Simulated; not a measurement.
# Nd4S8Cu4, r2SCAN: a self-consistent calculation at fixed positions

Program: an electronic-structure code (development build), plane waves with its own PAW datasets. The cell is disordered. It was generated, and needn't be a real material.

## Input

Lengths are in Å, energies in eV and positions fractional. Keys for the starting density, mixing and convergence are left out.

```yaml
crystal:
  lattice:
    - [7.281096, 0.744345, 0.004589]
    - [1.762442, 6.980997, 1.3493]
    - [-0.529475, 0.775622, 6.7292]
  atoms:
    - { symbol: Nd, position: [0.355339, 0.899167, 0.824805] }
    - { symbol: Nd, position: [0.977739, 0.177567, 0.021322] }
    - { symbol: Nd, position: [0.146274, 0.560568, 0.043005] }
    - { symbol: Nd, position: [0.971015, 0.695756, 0.522894] }
    - { symbol: S, position: [0.530768, 0.443552, 0.91191] }
    - { symbol: S, position: [0.751406, 0.611847, 0.88254] }
    - { symbol: S, position: [0.650122, 0.989358, 0.617397] }
    - { symbol: S, position: [0.032921, 0.074174, 0.469221] }
    - { symbol: Cu, position: [0.660341, 0.218062, 0.291223] }
    - { symbol: Cu, position: [0.325347, 0.154175, 0.382313] }
    - { symbol: Cu, position: [0.580292, 0.916964, 0.218247] }
    - { symbol: Cu, position: [0.84278, 0.465935, 0.27637] }
    - { symbol: S, position: [0.490456, 0.587882, 0.226902] }
    - { symbol: S, position: [0.276298, 0.81499, 0.353346] }
    - { symbol: S, position: [0.628122, 0.119326, 0.886766] }
    - { symbol: S, position: [0.359641, 0.33234, 0.635306] }
kpoints:
  mp_grid: { grid: [3, 3, 3], shift: [0.0, 0.5, 0.0] }
magnetization:
  spin_polarized: false
scf:
  occupations: { method: fermi_dirac }
  lower_state_search: standard
hamiltonian:
  pseudopotentials: { kind: paw }
  xc: r2scan
basis:
  ecutwfc: 500
```

## Result

- Free energy: -63146.3466 eV per cell, -3946.6467 eV per atom (its zero depends on the PAW datasets)
- Energy extrapolated to zero smearing: -63145.6437 eV per cell
- Valence electrons: 180
- k-points at the start of the run: 14
- Spin: not polarised

Electrons near each atom are the smooth valence density's integral over a sphere (radii in Å: Nd 1.40, S 1.32, Cu 1.40). The spheres may overlap, only waves up to 11 Å⁻¹ are summed, and the values aren't ionic charges.

| Atom | Electrons |
|---|---|
| Nd 1 | 11.61 |
| Nd 2 | 11.57 |
| Nd 3 | 11.59 |
| Nd 4 | 11.54 |
| S 5 | 5.47 |
| S 6 | 5.45 |
| S 7 | 5.48 |
| S 8 | 5.41 |
| Cu 9 | 18.52 |
| Cu 10 | 18.53 |
| Cu 11 | 18.37 |
| Cu 12 | 18.51 |
| S 13 | 5.48 |
| S 14 | 5.37 |
| S 15 | 5.50 |
| S 16 | 5.33 |

Long-wave Fourier components of the smooth valence density, as the integral over the cell of the density times exp(-iG·r), in electrons:

| h k l | d, Å | Re | Im |
|---|---|---|---|
| 1 0 0 | 6.788 | -16.2 | 11.6 |
| 0 1 0 | 6.551 | 11.3 | -16.4 |
| 0 0 1 | 6.439 | -3.42 | -50.5 |
| 1 1 0 | 5.933 | -22.6 | -4.41 |
| 0 1 1 | 5.541 | -31.0 | 7.03 |
| 1 0 -1 | 5.137 | -21.5 | -3.54 |
| 1 1 1 | 4.683 | 6.51 | 0.58 |
| 1 0 1 | 4.313 | 21.4 | 13.1 |
| 1 1 -1 | 4.101 | 20.3 | -21.2 |
| 1 -1 0 | 4.029 | -35.2 | -15.5 |
| 0 1 -1 | 4.007 | 9.13 | 5.78 |
| 1 -1 -1 | 3.986 | -4.62 | 6.29 |
| 2 1 0 | 3.606 | 7.83 | -2.57 |
| 1 2 0 | 3.498 | -7.78 | -11.8 |

This state isn't known to be the ground state. Spin polarisation was switched off, and a magnetic state may lie much lower.
